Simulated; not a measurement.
# Zr4O8, r2SCAN: a self-consistent calculation at fixed positions

Program: an electronic-structure code (development build), plane waves with its own PAW datasets. The cell matches entry 2108455 of the Crystallography Open Database, at 0.968 times its volume per atom.

## Input

Lengths are in Å, energies in eV and positions fractional. Keys for the starting density, mixing and convergence are left out.

```yaml
crystal:
  lattice:
    - [5.01490295, 0.0, 0.0]
    - [0.0, 5.15282599, 0.0]
    - [-0.75464989, 0.0, 5.08526902]
  atoms:
    - { symbol: Zr, position: [0.2752, 0.0372, 0.2091] }
    - { symbol: Zr, position: [0.7248, 0.5372, 0.2909] }
    - { symbol: Zr, position: [0.7248, 0.9628, 0.7909] }
    - { symbol: Zr, position: [0.2752, 0.4628, 0.7091] }
    - { symbol: O, position: [0.0819, 0.3562, 0.3208] }
    - { symbol: O, position: [0.9181, 0.8562, 0.1792] }
    - { symbol: O, position: [0.9181, 0.6438, 0.6792] }
    - { symbol: O, position: [0.0819, 0.1438, 0.8208] }
    - { symbol: O, position: [0.4441, 0.7584, 0.4893] }
    - { symbol: O, position: [0.5559, 0.2584, 0.0107] }
    - { symbol: O, position: [0.5559, 0.2416, 0.5107] }
    - { symbol: O, position: [0.4441, 0.7416, 0.9893] }
kpoints:
  mp_grid: { grid: [4, 4, 4], shift: [0.0, 0.0, 0.5] }
magnetization:
  spin_polarized: false
scf:
  occupations: { method: fermi_dirac, width: 0.0197 }
  lower_state_search: "off"
hamiltonian:
  pseudopotentials: { kind: paw }
  xc: r2scan
basis:
  ecutwfc: 500
```

## Result

- Free energy: -21352.4428 eV per cell, -1779.3702 eV per atom (its zero depends on the PAW datasets)
- Energy extrapolated to zero smearing: -21352.4428 eV per cell
- Valence electrons: 96
- k-points at the start of the run: 24
- Spin: not polarised

Electrons near each atom are the smooth valence density's integral over a sphere (radii in Å: Zr 1.40, O 0.95). The spheres may overlap, only waves up to 11 Å⁻¹ are summed, and the values aren't ionic charges.

| Atom | Electrons |
|---|---|
| Zr 1 | 10.48 |
| Zr 2 | 10.48 |
| Zr 3 | 10.48 |
| Zr 4 | 10.48 |
| O 5 | 5.88 |
| O 6 | 5.88 |
| O 7 | 5.88 |
| O 8 | 5.88 |
| O 9 | 5.87 |
| O 10 | 5.87 |
| O 11 | 5.87 |
| O 12 | 5.87 |

Long-wave Fourier components of the smooth valence density, as its integral over the cell times exp(-iG·r), in electrons:

| h k l | d, Å | Re | Im |
|---|---|---|---|
| 1 0 0 | 4.961 | -6.92 | 0.00 |
| 0 1 1 | 3.619 | 11.3 | 0.00 |
| 0 1 -1 | 3.619 | 11.3 | 0.00 |
| 1 1 0 | 3.574 | -7.19 | 0.00 |
| 1 -1 0 | 3.574 | 7.19 | 0.00 |
| 1 1 -1 | 3.081 | 21.6 | 0.00 |
| 1 -1 -1 | 3.081 | 21.6 | 0.00 |
| 1 1 1 | 2.788 | -11.1 | 0.00 |
| 1 -1 1 | 2.788 | -11.1 | 0.00 |
| 0 2 0 | 2.576 | -2.92 | 0.00 |
| 0 0 2 | 2.543 | -10.9 | 0.00 |
| 2 0 0 | 2.480 | 2.84 | 0.00 |
| 1 0 -2 | 2.411 | -18.4 | 0.00 |
| 0 2 1 | 2.298 | 5.72 | 0.00 |

This state isn't known to be the ground state.
